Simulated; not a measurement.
# O4Au2Al2Sc2H4, PBE: a self-consistent calculation at fixed positions

Program: an electronic-structure code (development build), plane waves with its own PAW datasets. The cell is a stack of two films. It was generated, and needn't be a real material.

## Input

Lengths are in Å, energies in eV and positions fractional. Keys for the starting density, mixing and convergence are left out.

```yaml
crystal:
  lattice:
    - [3.169701, 0.006632, -0.028761]
    - [1.579106, -2.69779, -0.022712]
    - [-0.159485, 0.053351, 17.457217]
  atoms:
    - { symbol: O, position: [0.873803, 0.268861, 0.443343] }
    - { symbol: O, position: [0.544851, 0.942956, 0.141213] }
    - { symbol: O, position: [0.855417, 0.254752, 0.049977] }
    - { symbol: O, position: [0.472902, 0.942151, 0.348943] }
    - { symbol: Au, position: [0.905327, 0.266143, 0.549327] }
    - { symbol: Au, position: [0.504156, 0.957998, 0.251972] }
    - { symbol: Al, position: [0.149079, 0.638477, 0.403305] }
    - { symbol: Al, position: [0.216079, 0.597699, 0.090905] }
    - { symbol: Sc, position: [0.550633, 0.414926, 0.708983] }
    - { symbol: Sc, position: [0.928033, 0.702589, 0.88616] }
    - { symbol: H, position: [0.933106, 0.692443, 0.753925] }
    - { symbol: H, position: [0.271519, 0.054276, 0.940186] }
    - { symbol: H, position: [0.243485, 0.023261, 0.658491] }
    - { symbol: H, position: [0.574507, 0.359459, 0.842268] }
kpoints:
  mp_grid: { grid: [7, 7, 1], shift: [0.0, 0.0, 0.0] }
magnetization:
  spin_polarized: false
scf:
  occupations: { method: fermi_dirac }
  lower_state_search: "off"
hamiltonian:
  pseudopotentials: { kind: paw }
  xc: pbe
basis:
  ecutwfc: 420
```

## Result

- Free energy: -33981.4575 eV per cell, -2427.2470 eV per atom (its zero depends on the PAW datasets)
- Energy extrapolated to zero smearing: -33981.4021 eV per cell
- Valence electrons: 94
- k-points at the start of the run: 25
- Spin: not polarised

Electrons near each atom are the smooth valence density's integral over a sphere (radii in Å: O 0.95, Au 1.40, Al 1.40, Sc 1.40, H 0.66). The spheres may overlap, only waves up to 11 Å⁻¹ are summed, and the values aren't ionic charges.

| Atom | Electrons |
|---|---|
| O 1 | 5.95 |
| O 2 | 5.83 |
| O 3 | 5.74 |
| O 4 | 6.04 |
| Au 5 | 18.14 |
| Au 6 | 18.76 |
| Al 7 | 3.14 |
| Al 8 | 3.12 |
| Sc 9 | 9.79 |
| Sc 10 | 9.68 |
| H 11 | 0.72 |
| H 12 | 0.69 |
| H 13 | 0.69 |
| H 14 | 0.73 |

Long-wave Fourier components of the smooth valence density, as its integral over the cell times exp(-iG·r), in electrons:

| h k l | d, Å | Re | Im |
|---|---|---|---|
| 0 0 1 | 17.455 | -11.2 | -9.05 |
| 0 0 2 | 8.727 | -3.84 | -4.05 |
| 0 0 3 | 5.818 | -6.29 | 13.8 |
| 0 0 4 | 4.364 | 7.49 | -6.05 |
| 0 0 5 | 3.491 | -15.0 | -1.38 |
| 0 0 6 | 2.909 | -15.8 | -21.0 |
| 1 0 0 | 2.739 | -4.59 | 16.2 |
| 1 1 0 | 2.728 | -5.53 | -15.0 |
| 1 0 -1 | 2.711 | -1.47 | -18.8 |
| 1 1 -1 | 2.704 | -1.61 | -5.40 |
| 0 1 0 | 2.701 | 10.0 | -10.6 |
| 1 0 1 | 2.700 | -6.27 | 13.0 |
| 1 1 1 | 2.688 | -15.9 | 31.6 |
| 0 1 -1 | 2.672 | -3.47 | 35.8 |

This state isn't known to be the ground state.
